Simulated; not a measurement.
# S4K2Cr2, PBEsol +U: a self-consistent calculation at fixed positions

Program: an electronic-structure code (development build), plane waves with its own PAW datasets. The cell matches entry 1538538 of the Crystallography Open Database, at 1.023 times its volume per atom.

## Input

Lengths are in Å, energies in eV and positions fractional. Keys for the starting density, mixing and convergence are left out.

```yaml
crystal:
  lattice:
    - [1.822774, 3.157137, 0.0]
    - [5.468322, -3.157137, 0.0]
    - [0.0, -2.104755, 7.107035]
  atoms:
    - { symbol: S, position: [0.414, 0.862, 0.828] }
    - { symbol: S, position: [0.914, 0.362, 0.828] }
    - { symbol: S, position: [0.086, 0.638, 0.172] }
    - { symbol: S, position: [0.586, 0.138, 0.172] }
    - { symbol: K, position: [0.25, 0.25, 0.5] }
    - { symbol: K, position: [0.75, 0.75, 0.5] }
    - { symbol: Cr, position: [0.0, 0.0, 0.0] }
    - { symbol: Cr, position: [0.5, 0.5, 0.0] }
kpoints:
  mp_grid: { grid: [5, 3, 3], shift: [0.0, 0.0, 0.0] }
magnetization:
  spin_polarized: true
  magnetic_field: 109.88
scf:
  occupations: { method: fermi_dirac }
hamiltonian:
  pseudopotentials: { kind: paw }
  xc: pbesol
  hubbard:
    projectors: all-electron-ortho-atomic
    sites: [{ species: Cr, l: d, u_eff: 3.09 }]
basis:
  ecutwfc: 420
```

## Result

- Free energy: -13274.0433 eV per cell, -1659.2554 eV per atom (its zero depends on the PAW datasets)
- Energy extrapolated to zero smearing: -13274.0432 eV per cell
- Valence electrons: 70
- k-points at the start of the run: 23
- Spin: collinear
- Total spin moment of the cell: about 6.0 μB

Electrons near each atom are the smooth valence density's integral over a sphere (radii in Å: S 1.32, K 1.40, Cr 1.40). The spheres may overlap, only waves up to 11 Å⁻¹ are summed, and the values aren't ionic charges. The spin moments are the program's own, from other spheres that don't overlap.

| Atom | Electrons | Spin moment, μB |
|---|---|---|
| S 1 | 5.41 | -0.14 |
| S 2 | 5.41 | -0.14 |
| S 3 | 5.41 | -0.14 |
| S 4 | 5.41 | -0.14 |
| K 5 | 7.88 | -0.01 |
| K 6 | 7.88 | -0.01 |
| Cr 7 | 13.33 | 2.96 |
| Cr 8 | 13.33 | 2.96 |

Long-wave Fourier components of the smooth valence density, as its integral over the cell times exp(-iG·r), in electrons:

| h k l | d, Å | Re | Im |
|---|---|---|---|
| 0 0 1 | 7.107 | 19.9 | 0.00 |
| 0 0 2 | 3.554 | 24.2 | 0.00 |
| 0 2 0 | 3.123 | 6.82 | 0.00 |
| 1 1 0 | 3.123 | 6.82 | 0.00 |
| 1 -1 -1 | 3.123 | 6.82 | 0.00 |
| 1 1 -1 | 3.027 | 18.7 | 0.00 |
| 1 -1 0 | 3.027 | 18.7 | 0.00 |
| 0 2 1 | 3.027 | 18.7 | 0.00 |
| 0 2 -1 | 2.716 | 33.6 | 0.00 |
| 1 1 1 | 2.716 | 33.6 | 0.00 |
| 1 -1 -2 | 2.716 | 33.6 | 0.00 |
| 1 1 -2 | 2.537 | 2.71 | 0.00 |
| 1 -1 1 | 2.537 | 2.71 | 0.00 |
| 0 2 2 | 2.537 | 2.71 | 0.00 |

This state isn't known to be the ground state.
